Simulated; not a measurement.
# Cu3SbS4, a composed functional: a self-consistent calculation at fixed positions

Program: an electronic-structure code (development build), plane waves with its own PAW datasets. The cell is strained, with displaced atoms. It was generated, and needn't be a real material.

## Input

Lengths are in Å, energies in eV and positions fractional. Keys for the starting density, mixing and convergence are left out.

```yaml
crystal:
  lattice:
    - [-0.008732, 5.30354, 0.012606]
    - [5.261194, -0.008732, -0.018911]
    - [2.645113, 2.634817, -5.41886]
  atoms:
    - { symbol: Cu, position: [0.518843, 0.517992, 0.967067] }
    - { symbol: Cu, position: [0.733325, 0.295427, 0.464235] }
    - { symbol: Cu, position: [0.295185, 0.719606, 0.491188] }
    - { symbol: Sb, position: [0.955552, 0.973909, 0.976473] }
    - { symbol: S, position: [0.353081, 0.398197, 0.794546] }
    - { symbol: S, position: [0.593758, 0.10648, 0.253827] }
    - { symbol: S, position: [0.949421, 0.911128, 0.70194] }
    - { symbol: S, position: [0.155368, 0.553652, 0.266371] }
kpoints:
  mp_grid: { grid: [2, 2, 2], shift: [0, 0, 0] }
magnetization:
  spin_polarized: false
scf:
  occupations: { method: fermi_dirac }
hamiltonian:
  pseudopotentials: { kind: paw }
  xc:
    exchange: pbe
    correlation: pbe
    exx: [{ coeff: 0.173, omega: 0.503 }, { coeff: 0.073 }]
basis:
  ecutwfc: 420
```

## Result

The hybrid ran on the mesh above. Its free energy and density were then corrected to a 4×4×4 mesh, by adding the change that a PBE run showed between the two meshes.

- Free energy: -29968.7196 eV per cell, -3746.0900 eV per atom (its zero depends on the PAW datasets)
- Valence electrons: 96
- k-points at the start of the run: 8
- Spin: not polarised

Electrons near each atom are the smooth valence density's integral over a sphere (radii in Å: Cu 1.40, Sb 1.40, S 1.32). The spheres may overlap, only waves up to 11 Å⁻¹ are summed, and the values aren't ionic charges.

| Atom | Electrons |
|---|---|
| Cu 1 | 19.10 |
| Cu 2 | 18.61 |
| Cu 3 | 19.06 |
| Sb 4 | 13.48 |
| S 5 | 5.73 |
| S 6 | 5.54 |
| S 7 | 5.82 |
| S 8 | 5.43 |

Long-wave Fourier components of the smooth valence density, as its integral over the cell times exp(-iG·r), in electrons:

| h k l | d, Å | Re | Im |
|---|---|---|---|
| 0 0 1 | 5.416 | -5.80 | 0.13 |
| 1 0 0 | 4.772 | -11.8 | 2.41 |
| 1 0 1 | 4.754 | 1.82 | 5.21 |
| 0 1 1 | 4.745 | -3.23 | 1.77 |
| 0 1 0 | 4.719 | -13.8 | 2.60 |
| 1 -1 0 | 3.741 | -2.38 | 4.32 |
| 1 1 1 | 3.729 | -7.19 | 9.16 |
| 1 -1 -1 | 3.090 | 49.7 | -18.4 |
| 1 1 2 | 3.074 | 49.1 | 2.48 |
| 1 1 0 | 3.069 | 51.8 | 6.50 |
| 1 -1 1 | 3.066 | 50.1 | 17.9 |
| 1 0 -1 | 2.991 | -3.81 | 2.83 |
| 0 1 2 | 2.987 | -6.42 | -2.72 |
| 1 0 2 | 2.978 | -15.0 | -1.69 |

This state isn't known to be the ground state.
